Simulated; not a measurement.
# Mo2Nb2N2, PBE: a self-consistent calculation at fixed positions

Program: an electronic-structure code (development build), plane waves with its own PAW datasets. The cell is a known structure type with other elements put in, then strained and with its atoms displaced. It was generated, and needn't be a real material.

## Input

Lengths are in Å, energies in eV and positions fractional. Keys for the starting density, mixing and convergence are left out.

```yaml
crystal:
  lattice:
    - [3.015457, 0.019854, 0.032807]
    - [0.019854, 3.101269, -0.014691]
    - [0.083056, -0.037191, 7.726531]
  atoms:
    - { symbol: Mo, position: [0.009208, 0.4956, 0.894724] }
    - { symbol: Mo, position: [0.497656, 0.004677, 0.097293] }
    - { symbol: Nb, position: [0.016089, 0.495889, 0.33201] }
    - { symbol: Nb, position: [0.504312, 0.996343, 0.661498] }
    - { symbol: "N", position: [0.998114, 0.488212, 0.616007] }
    - { symbol: "N", position: [0.486801, 0.997185, 0.385011] }
kpoints:
  mp_grid: { grid: [6, 6, 3], shift: [0.0, 0.5, 0.0] }
magnetization:
  spin_polarized: false
scf:
  occupations: { method: fermi_dirac }
  lower_state_search: "off"
hamiltonian:
  pseudopotentials: { kind: paw }
  xc: pbe
basis:
  ecutwfc: 420
```

## Result

- Free energy: -19788.9056 eV per cell, -3298.1509 eV per atom (its zero depends on the PAW datasets)
- Energy extrapolated to zero smearing: -19788.8815 eV per cell
- Valence electrons: 64
- k-points at the start of the run: 54
- Spin: not polarised

Electrons near each atom are the smooth valence density's integral over a sphere (radii in Å: Mo 1.40, Nb 1.40, N 1.02). The spheres may overlap, only waves up to 11 Å⁻¹ are summed, and the values aren't ionic charges.

| Atom | Electrons |
|---|---|
| Mo 1 | 13.05 |
| Mo 2 | 13.01 |
| Nb 3 | 11.75 |
| Nb 4 | 11.80 |
| N 5 | 5.10 |
| N 6 | 5.09 |

Long-wave Fourier components of the smooth valence density, as its integral over the cell times exp(-iG·r), in electrons:

| h k l | d, Å | Re | Im |
|---|---|---|---|
| 0 0 1 | 7.725 | 1.57 | 0.29 |
| 0 0 2 | 3.862 | -1.59 | -0.06 |
| 0 1 0 | 3.101 | 0.01 | -0.69 |
| 1 0 0 | 3.015 | -0.04 | -1.34 |
| 0 1 -1 | 2.888 | 0.04 | 1.74 |
| 0 1 1 | 2.868 | -0.11 | -2.13 |
| 1 0 1 | 2.829 | -0.70 | 1.92 |
| 1 0 -1 | 2.788 | 0.74 | -1.96 |
| 0 0 3 | 2.575 | 10.1 | 0.32 |
| 0 1 -2 | 2.430 | 1.02 | 14.8 |
| 0 1 2 | 2.407 | 0.92 | -14.7 |
| 1 0 2 | 2.402 | 0.14 | 14.6 |
| 1 0 -2 | 2.352 | -1.97 | -14.0 |
| 1 1 0 | 2.176 | -23.4 | 0.12 |

This state isn't known to be the ground state.
